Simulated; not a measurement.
# Pb4S8, BLYP: a self-consistent calculation at fixed positions

Program: an electronic-structure code (development build), plane waves with its own PAW datasets. The cell is a known structure type with other elements put in, at an estimated volume. It was generated, and needn't be a real material.

## Input

Lengths are in Å, energies in eV and positions fractional. Keys for the starting density, mixing and convergence are left out.

```yaml
crystal:
  lattice:
    - [8.639431, 0.0, 0.0]
    - [0.0, 7.278936, 0.0]
    - [0.0, 0.0, 4.329283]
  atoms:
    - { symbol: Pb, position: [0.0956, 0.2617, 0.25] }
    - { symbol: Pb, position: [0.9044, 0.7383, 0.75] }
    - { symbol: Pb, position: [0.5956, 0.2383, 0.75] }
    - { symbol: Pb, position: [0.4044, 0.7617, 0.25] }
    - { symbol: S, position: [0.0742, 0.861, 0.25] }
    - { symbol: S, position: [0.9258, 0.139, 0.75] }
    - { symbol: S, position: [0.5742, 0.639, 0.75] }
    - { symbol: S, position: [0.4258, 0.361, 0.25] }
    - { symbol: S, position: [0.837, 0.4768, 0.25] }
    - { symbol: S, position: [0.163, 0.5232, 0.75] }
    - { symbol: S, position: [0.337, 0.0232, 0.75] }
    - { symbol: S, position: [0.663, 0.9768, 0.25] }
kpoints:
  mp_grid: { grid: [2, 3, 4], shift: [0.5, 0.5, 0.5] }
magnetization:
  spin_polarized: false
scf:
  occupations: { method: methfessel_paxton, width: 0.1652 }
  lower_state_search: "off"
hamiltonian:
  pseudopotentials: { kind: paw }
  xc: blyp
basis:
  ecutwfc: 420
```

## Result

- Free energy: -54987.4723 eV per cell, -4582.2894 eV per atom (its zero depends on the PAW datasets)
- Energy extrapolated to zero smearing: -54987.4746 eV per cell
- Valence electrons: 104
- k-points at the start of the run: 4
- Spin: not polarised

Electrons near each atom are the smooth valence density's integral over a sphere (radii in Å: Pb 1.40, S 1.32). The spheres may overlap, only waves up to 11 Å⁻¹ are summed, and the values aren't ionic charges.

| Atom | Electrons |
|---|---|
| Pb 1 | 11.90 |
| Pb 2 | 11.90 |
| Pb 3 | 11.90 |
| Pb 4 | 11.90 |
| S 5 | 5.13 |
| S 6 | 5.13 |
| S 7 | 5.13 |
| S 8 | 5.13 |
| S 9 | 5.14 |
| S 10 | 5.14 |
| S 11 | 5.14 |
| S 12 | 5.14 |

Long-wave Fourier components of the smooth valence density, as its integral over the cell times exp(-iG·r), in electrons:

| h k l | d, Å | Re | Im |
|---|---|---|---|
| 1 1 0 | 5.567 | -1.72 | 0.00 |
| 1 -1 0 | 5.567 | -1.72 | 0.00 |
| 2 0 0 | 4.320 | 16.4 | 0.00 |
| 1 0 1 | 3.870 | -14.8 | 0.00 |
| 1 0 -1 | 3.870 | 14.8 | 0.00 |
| 2 1 0 | 3.715 | -22.9 | 0.00 |
| 2 -1 0 | 3.715 | 22.9 | 0.00 |
| 0 2 0 | 3.639 | -24.1 | 0.00 |
| 1 1 1 | 3.417 | -19.9 | 0.00 |
| 1 1 -1 | 3.417 | 19.9 | 0.00 |
| 1 -1 1 | 3.417 | 19.9 | 0.00 |
| 1 -1 -1 | 3.417 | -19.9 | 0.00 |
| 1 2 0 | 3.354 | 5.13 | 0.00 |
| 1 -2 0 | 3.354 | -5.13 | 0.00 |

This state isn't known to be the ground state.
